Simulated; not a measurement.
# Si4H4F, PBE: a self-consistent calculation at fixed positions

Program: an electronic-structure code (development build), plane waves with its own PAW datasets. The cell is a crystal's, with a point defect. It was generated, and needn't be a real material.

## Input

Lengths are in Å, energies in eV and positions fractional. Keys for the starting density, mixing and convergence are left out.

```yaml
crystal:
  lattice:
    - [6.035515, 3.417364, 0.04087]
    - [-2.006145, 3.407503, -0.029813]
    - [0.049829, -0.019768, 5.700346]
  atoms:
    - { symbol: Si, position: [0.162755, 0.501008, 0.090839] }
    - { symbol: Si, position: [0.67316, 0.040949, 0.075852] }
    - { symbol: Si, position: [0.326858, 0.023756, 0.913432] }
    - { symbol: Si, position: [0.817395, 0.493465, 0.95204] }
    - { symbol: H, position: [0.193879, 0.459414, 0.330042] }
    - { symbol: H, position: [0.675022, 0.031465, 0.359425] }
    - { symbol: H, position: [0.335276, 0.99862, 0.658113] }
    - { symbol: H, position: [0.848122, 0.522935, 0.673676] }
    - { symbol: F, position: [0.957934, 0.944831, 0.491401] }
kpoints:
  mp_grid: { grid: [3, 5, 3], shift: [0.0, 0.0, 0.0] }
magnetization:
  spin_polarized: false
scf:
  occupations: { method: fermi_dirac }
  lower_state_search: "off"
hamiltonian:
  pseudopotentials: { kind: paw }
  xc: pbe
basis:
  ecutwfc: 420
```

## Result

- Free energy: -3411.4846 eV per cell, -379.0538 eV per atom (its zero depends on the PAW datasets)
- Energy extrapolated to zero smearing: -3411.4163 eV per cell
- Valence electrons: 27
- k-points at the start of the run: 23
- Spin: not polarised

Electrons near each atom are the smooth valence density's integral over a sphere (radii in Å: Si 1.40, H 0.66, F 0.96). The spheres may overlap, only waves up to 11 Å⁻¹ are summed, and the values aren't ionic charges.

| Atom | Electrons |
|---|---|
| Si 1 | 3.45 |
| Si 2 | 3.48 |
| Si 3 | 3.39 |
| Si 4 | 3.51 |
| H 5 | 0.75 |
| H 6 | 0.62 |
| H 7 | 0.72 |
| H 8 | 0.61 |
| F 9 | 6.54 |

Long-wave Fourier components of the smooth valence density, as its integral over the cell times exp(-iG·r), in electrons:

| h k l | d, Å | Re | Im |
|---|---|---|---|
| 1 0 0 | 6.934 | 6.62 | 1.92 |
| 0 0 1 | 5.700 | 1.09 | -0.81 |
| 1 0 1 | 4.428 | -5.83 | -1.84 |
| 1 0 -1 | 4.378 | -6.32 | -0.69 |
| 0 1 0 | 3.953 | 5.79 | 1.01 |
| 2 0 0 | 3.467 | 0.10 | 3.03 |
| 1 -1 0 | 3.459 | 1.69 | -0.81 |
| 1 1 0 | 3.410 | 0.85 | 3.64 |
| 0 1 -1 | 3.271 | -5.42 | -2.52 |
| 0 1 1 | 3.226 | -5.99 | -2.19 |
| 1 -1 1 | 2.982 | -3.08 | -0.12 |
| 2 0 1 | 2.978 | -9.42 | -2.78 |
| 2 0 -1 | 2.947 | -2.82 | -2.88 |
| 1 1 -1 | 2.935 | -8.96 | -2.75 |

This state isn't known to be the ground state.
